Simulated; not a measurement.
# TeF3, PBE: a self-consistent calculation at fixed positions

Program: an electronic-structure code (development build), plane waves with its own PAW datasets. The system is an isolated atom, molecule or cluster in a periodic box.

## Input

Lengths are in Å, energies in eV and positions fractional. Keys for the starting density, mixing and convergence are left out.

```yaml
crystal:
  lattice:
    - [12.609062, 0.0, 0.0]
    - [0.0, 12.609062, 0.0]
    - [0.0, 0.0, 12.609062]
  atoms:
    - { symbol: Te, position: [0.5, 0.5, 0.5], spin: 1.0 }
    - { symbol: F, position: [0.645391941, 0.5, 0.5] }
    - { symbol: F, position: [0.42730403, 0.625913114, 0.5] }
    - { symbol: F, position: [0.42730403, 0.374086886, 0.5] }
kpoints:
  mp_grid: { grid: [1, 1, 1], shift: [0.0, 0.0, 0.0] }
magnetization:
  spin_polarized: true
scf:
  occupations: { method: gaussian, width: 0.1455 }
hamiltonian:
  pseudopotentials: { kind: paw }
  xc: pbe
basis:
  ecutwfc: 420
```

## Result

- Free energy: -9401.9228 eV per cell, -2350.4807 eV per atom (its zero depends on the PAW datasets)
- Energy extrapolated to zero smearing: -9401.9228 eV per cell
- Valence electrons: 37
- k-points at the start of the run: 1
- Spin: collinear
- Total spin moment of the cell: about 1.0 μB

Electrons near each atom are the smooth valence density's integral over a sphere (radii in Å: Te 1.40, F 0.96). The spheres may overlap, only waves up to 11 Å⁻¹ are summed, and the values aren't ionic charges. The spin moments are the program's own, from other spheres that don't overlap.

| Atom | Electrons | Spin moment, μB |
|---|---|---|
| Te 1 | 14.92 | 0.09 |
| F 2 | 6.75 | 0.07 |
| F 3 | 6.75 | 0.07 |
| F 4 | 6.75 | 0.07 |

Long-wave Fourier components of the smooth valence density, as its integral over the cell times exp(-iG·r), in electrons:

| h k l | d, Å | Re | Im |
|---|---|---|---|
| 0 0 1 | 12.609 | -36.1 | 0.00 |
| 0 1 0 | 12.609 | -31.9 | 0.00 |
| 1 0 0 | 12.609 | -31.9 | -0.65 |
| 0 1 1 | 8.916 | 31.1 | 0.00 |
| 0 1 -1 | 8.916 | 31.1 | 0.00 |
| 1 0 1 | 8.916 | 31.1 | 0.64 |
| 1 0 -1 | 8.916 | 31.1 | 0.64 |
| 1 1 0 | 8.916 | 27.3 | -1.21 |
| 1 -1 0 | 8.916 | 27.3 | -1.21 |
| 1 1 1 | 7.280 | -26.7 | 1.19 |
| 1 1 -1 | 7.280 | -26.7 | 1.19 |
| 1 -1 1 | 7.280 | -26.7 | 1.19 |
| 1 -1 -1 | 7.280 | -26.7 | 1.19 |
| 0 0 2 | 6.304 | 33.6 | 0.00 |

This state isn't known to be the ground state.
